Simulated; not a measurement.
# C4Nd2, r2SCAN: a self-consistent calculation at fixed positions

Program: an electronic-structure code (development build), plane waves with its own PAW datasets. The cell is a known structure type with other elements put in, at an estimated volume. It was generated, and needn't be a real material.

## Input

Lengths are in Å, energies in eV and positions fractional. Keys for the starting density, mixing and convergence are left out.

```yaml
crystal:
  lattice:
    - [1.905849, 5.717548, -3.215797]
    - [3.811699, 0.0, 0.0]
    - [-1.905849, 1.90585, 3.215797]
  atoms:
    - { symbol: C, position: [0.302, 0.396, 0.094] }
    - { symbol: C, position: [0.802, 0.396, 0.594] }
    - { symbol: C, position: [0.198, 0.604, 0.406] }
    - { symbol: C, position: [0.698, 0.604, 0.906] }
    - { symbol: Nd, position: [0.0, 0.0, 0.0], spin: 3.0 }
    - { symbol: Nd, position: [0.5, 0.0, 0.5], spin: 3.0 }
kpoints:
  mp_grid: { grid: [3, 6, 5], shift: [0.5, 0.0, 0.5] }
magnetization:
  spin_polarized: true
  magnetic_field: -34.33
scf:
  occupations: { method: fermi_dirac }
hamiltonian:
  pseudopotentials: { kind: paw }
  xc: r2scan
basis:
  ecutwfc: 500
```

## Result

- Free energy: -15699.1139 eV per cell, -2616.5190 eV per atom (its zero depends on the PAW datasets)
- Energy extrapolated to zero smearing: -15699.0674 eV per cell
- Valence electrons: 44
- k-points at the start of the run: 46
- Spin: collinear
- Total spin moment of the cell: about -6.5 μB

Electrons near each atom are the smooth valence density's integral over a sphere (radii in Å: C 1.06, Nd 1.40). The spheres may overlap, only waves up to 11 Å⁻¹ are summed, and the values aren't ionic charges. The spin moments are the program's own, from other spheres that don't overlap.

| Atom | Electrons | Spin moment, μB |
|---|---|---|
| C 1 | 4.13 | 0.01 |
| C 2 | 4.13 | 0.01 |
| C 3 | 4.13 | 0.01 |
| C 4 | 4.13 | 0.01 |
| Nd 5 | 11.51 | -3.06 |
| Nd 6 | 11.51 | -3.06 |

Long-wave Fourier components of the smooth valence density, as its integral over the cell times exp(-iG·r), in electrons:

| h k l | d, Å | Re | Im |
|---|---|---|---|
| 1 0 1 | 3.279 | 6.36 | 0.00 |
| 0 1 0 | 3.279 | 6.36 | 0.00 |
| 1 1 -1 | 3.279 | 6.36 | 0.00 |
| 2 0 0 | 3.279 | 6.36 | 0.00 |
| 1 0 -1 | 3.216 | 16.4 | 0.00 |
| 1 -1 1 | 2.695 | 19.9 | 0.00 |
| 2 1 0 | 2.695 | 19.9 | 0.00 |
| 1 1 1 | 2.066 | 8.18 | 0.00 |
| 0 1 -2 | 2.066 | 8.18 | 0.00 |
| 2 -1 0 | 2.066 | 8.18 | 0.00 |
| 3 1 -1 | 2.066 | 8.18 | 0.00 |
| 1 2 -1 | 1.906 | 9.87 | 0.00 |
| 3 0 1 | 1.906 | 9.87 | 0.00 |
| 0 0 2 | 1.869 | 6.66 | 0.00 |

This state isn't known to be the ground state. An open f shell has many self-consistent states, and a run often ends in a higher one.
